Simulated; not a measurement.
# Pt2ZnIn, a composed functional: a self-consistent calculation at fixed positions

Program: an electronic-structure code (development build), plane waves with its own PAW datasets. The cell is a known structure type with other elements put in, at an estimated volume, with no exact symmetry. It was generated, and needn't be a real material.

## Input

Lengths are in Å, energies in eV and positions fractional. Keys for the starting density, mixing and convergence are left out.

```yaml
crystal:
  lattice:
    - [2.96996731, -0.03830391, -0.01512828]
    - [-0.03830391, 2.93193853, 0.01293417]
    - [-0.03776954, 0.03229074, 7.25130812]
  atoms:
    - { symbol: Pt, position: [0.505023, 0.457146, 0.219122] }
    - { symbol: Pt, position: [0.479579, 0.496186, 0.773982] }
    - { symbol: Zn, position: [0.941572, 0.937517, 0.010489] }
    - { symbol: In, position: [0.009035, 0.030017, 0.512607] }
kpoints:
  mp_grid: { grid: [6, 6, 3], shift: [0.0, 0.5, 0.5] }
magnetization:
  spin_polarized: false
scf:
  occupations: { method: fermi_dirac }
  lower_state_search: "off"
hamiltonian:
  pseudopotentials: { kind: paw }
  xc: { exchange: rpbe, correlation: none }
basis:
  ecutwfc: 420
```

## Result

- Free energy: -33631.7734 eV per cell, -8407.9433 eV per atom (its zero depends on the PAW datasets)
- Energy extrapolated to zero smearing: -33631.7461 eV per cell
- Valence electrons: 61
- k-points at the start of the run: 54
- Spin: not polarised

Electrons near each atom are the smooth valence density's integral over a sphere (radii in Å: Pt 1.40, Zn 1.40, In 1.40). The spheres may overlap, only waves up to 11 Å⁻¹ are summed, and the values aren't ionic charges.

| Atom | Electrons |
|---|---|
| Pt 1 | 17.10 |
| Pt 2 | 17.10 |
| Zn 3 | 11.69 |
| In 4 | 11.62 |

Long-wave Fourier components of the smooth valence density, as its integral over the cell times exp(-iG·r), in electrons:

| h k l | d, Å | Re | Im |
|---|---|---|---|
| 0 0 1 | 7.251 | 5.18 | 0.30 |
| 0 0 2 | 3.625 | -6.01 | -3.65 |
| 1 0 0 | 2.969 | -6.19 | 1.57 |
| 0 1 0 | 2.931 | -5.96 | -1.29 |
| 1 0 -1 | 2.757 | -4.67 | 3.10 |
| 1 0 1 | 2.738 | -1.01 | 3.20 |
| 0 1 1 | 2.726 | -4.74 | 3.43 |
| 0 1 -1 | 2.709 | -0.62 | 4.17 |
| 0 0 3 | 2.417 | -7.02 | -0.59 |
| 1 0 -2 | 2.309 | 26.5 | 4.05 |
| 0 1 2 | 2.289 | 26.0 | 2.56 |
| 1 0 2 | 2.286 | 27.5 | 1.84 |
| 0 1 -2 | 2.270 | 26.8 | 4.91 |
| 1 -1 0 | 2.113 | 25.4 | -0.84 |

This state isn't known to be the ground state.
